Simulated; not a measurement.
# CrF6Mg, LDA: a self-consistent calculation at fixed positions

Program: an electronic-structure code (development build), plane waves with its own PAW datasets. The cell is disordered. It was generated, and needn't be a real material.

## Input

Lengths are in Å, energies in eV and positions fractional. Keys for the starting density, mixing and convergence are left out.

```yaml
crystal:
  lattice:
    - [3.926726, -0.444939, 0.765887]
    - [0.597407, 4.728642, 0.555451]
    - [-0.150517, -0.863424, 5.192124]
  atoms:
    - { symbol: Cr, position: [0.786839, 0.190384, 0.966578] }
    - { symbol: F, position: [0.464555, 0.329491, 0.561033] }
    - { symbol: F, position: [0.181991, 0.943283, 0.205058] }
    - { symbol: F, position: [0.449327, 0.946627, 0.464193] }
    - { symbol: F, position: [0.302383, 0.50606, 0.894229] }
    - { symbol: F, position: [0.329504, 0.895326, 0.841729] }
    - { symbol: F, position: [0.224406, 0.341175, 0.220663] }
    - { symbol: Mg, position: [0.930476, 0.665196, 0.582582] }
kpoints:
  mp_grid: { grid: [5, 4, 4], shift: [0.5, 0.0, 0.5] }
magnetization:
  spin_polarized: false
scf:
  occupations: { method: fermi_dirac }
  lower_state_search: "off"
hamiltonian:
  pseudopotentials: { kind: paw }
  xc: lda
basis:
  ecutwfc: 420
```

## Result

- Free energy: -9972.1942 eV per cell, -1246.5243 eV per atom (its zero depends on the PAW datasets)
- Energy extrapolated to zero smearing: -9971.9234 eV per cell
- Valence electrons: 66
- k-points at the start of the run: 40
- Spin: not polarised

Electrons near each atom are the smooth valence density's integral over a sphere (radii in Å: Cr 1.40, F 0.96, Mg 1.40). The spheres may overlap, only waves up to 11 Å⁻¹ are summed, and the values aren't ionic charges.

| Atom | Electrons |
|---|---|
| Cr 1 | 12.42 |
| F 2 | 6.55 |
| F 3 | 6.54 |
| F 4 | 6.55 |
| F 5 | 6.56 |
| F 6 | 6.56 |
| F 7 | 6.56 |
| Mg 8 | 8.49 |

Long-wave Fourier components of the smooth valence density, as its integral over the cell times exp(-iG·r), in electrons:

| h k l | d, Å | Re | Im |
|---|---|---|---|
| 0 0 1 | 5.173 | 3.42 | 4.33 |
| 0 1 0 | 4.787 | 4.16 | -6.06 |
| 1 0 0 | 3.957 | -3.65 | -12.2 |
| 0 1 -1 | 3.620 | 7.86 | -4.95 |
| 1 0 1 | 3.458 | -1.59 | -3.65 |
| 0 1 1 | 3.416 | -1.78 | -15.1 |
| 1 1 0 | 3.119 | 2.40 | 5.36 |
| 1 -1 0 | 2.986 | -9.03 | -4.30 |
| 1 0 -1 | 2.901 | 10.4 | 3.44 |
| 1 -1 1 | 2.803 | -4.29 | 9.63 |
| 1 1 1 | 2.803 | 13.3 | 0.17 |
| 0 0 2 | 2.586 | 9.35 | 1.40 |
| 1 1 -1 | 2.556 | 21.8 | -6.33 |
| 1 -1 -1 | 2.413 | -5.77 | 20.8 |

This state isn't known to be the ground state.
